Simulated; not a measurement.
# Si4Cd2, r2SCAN: a self-consistent calculation at fixed positions

Program: an electronic-structure code (development build), plane waves with its own PAW datasets. The cell is a slab in vacuum. It was generated, and needn't be a real material.

## Input

Lengths are in Å, energies in eV and positions fractional. Keys for the starting density, mixing and convergence are left out.

```yaml
crystal:
  lattice:
    - [3.351799, 0.0, 0.0]
    - [1.680841, -3.050553, 0.0]
    - [0.0, 0.0, 26.34930353]
  atoms:
    - { symbol: Si, position: [0.332839, 0.323924, 0.36905174] }
    - { symbol: Si, position: [0.595886, 0.702817, 0.57327012] }
    - { symbol: Cd, position: [0.291946, 0.333641, 0.52061085] }
    - { symbol: Cd, position: [0.667, 0.740791, 0.32258917] }
    - { symbol: Si, position: [0.892477, 0.035532, 0.4708684] }
    - { symbol: Si, position: [0.900231, 0.999684, 0.67741083] }
kpoints:
  mp_grid: { grid: [6, 6, 1], shift: [0.0, 0.5, 0.0] }
magnetization:
  spin_polarized: false
scf:
  occupations: { method: fermi_dirac }
  lower_state_search: "off"
hamiltonian:
  pseudopotentials: { kind: paw }
  xc: r2scan
efield:
  axis: 3
  dipole_correction: true
  amplitude: 0.111
basis:
  ecutwfc: 500
```

## Result

- Free energy: -19082.0271 eV per cell, -3180.3379 eV per atom (its zero depends on the PAW datasets)
- Energy extrapolated to zero smearing: -19081.9761 eV per cell
- Valence electrons: 56
- k-points at the start of the run: 18
- Spin: not polarised

Electrons near each atom are the smooth valence density's integral over a sphere (radii in Å: Si 1.40, Cd 1.40). The spheres may overlap, only waves up to 11 Å⁻¹ are summed, and the values aren't ionic charges.

| Atom | Electrons |
|---|---|
| Si 1 | 3.53 |
| Si 2 | 3.27 |
| Cd 3 | 19.60 |
| Cd 4 | 19.15 |
| Si 5 | 3.43 |
| Si 6 | 2.53 |

Long-wave Fourier components of the smooth valence density, as its integral over the cell times exp(-iG·r), in electrons:

| h k l | d, Å | Re | Im |
|---|---|---|---|
| 0 0 1 | 26.349 | -40.3 | -13.6 |
| 0 0 2 | 13.175 | 10.1 | 9.58 |
| 0 0 3 | 8.783 | 3.47 | 9.71 |
| 0 0 4 | 6.587 | 8.86 | -25.0 |
| 0 0 5 | 5.270 | -27.2 | 22.1 |
| 0 0 6 | 4.392 | 28.0 | -6.83 |
| 0 0 7 | 3.764 | -10.6 | -2.54 |
| 0 0 8 | 3.294 | -6.00 | -3.53 |
| 0 1 0 | 3.051 | -6.37 | 1.53 |
| 0 1 1 | 3.030 | 18.6 | 6.33 |
| 0 1 -1 | 3.030 | -6.13 | 5.00 |
| 0 1 2 | 2.972 | -17.5 | -18.3 |
| 0 1 -2 | 2.972 | 5.96 | -19.4 |
| 1 1 0 | 2.940 | -19.7 | 3.05 |

This state isn't known to be the ground state.
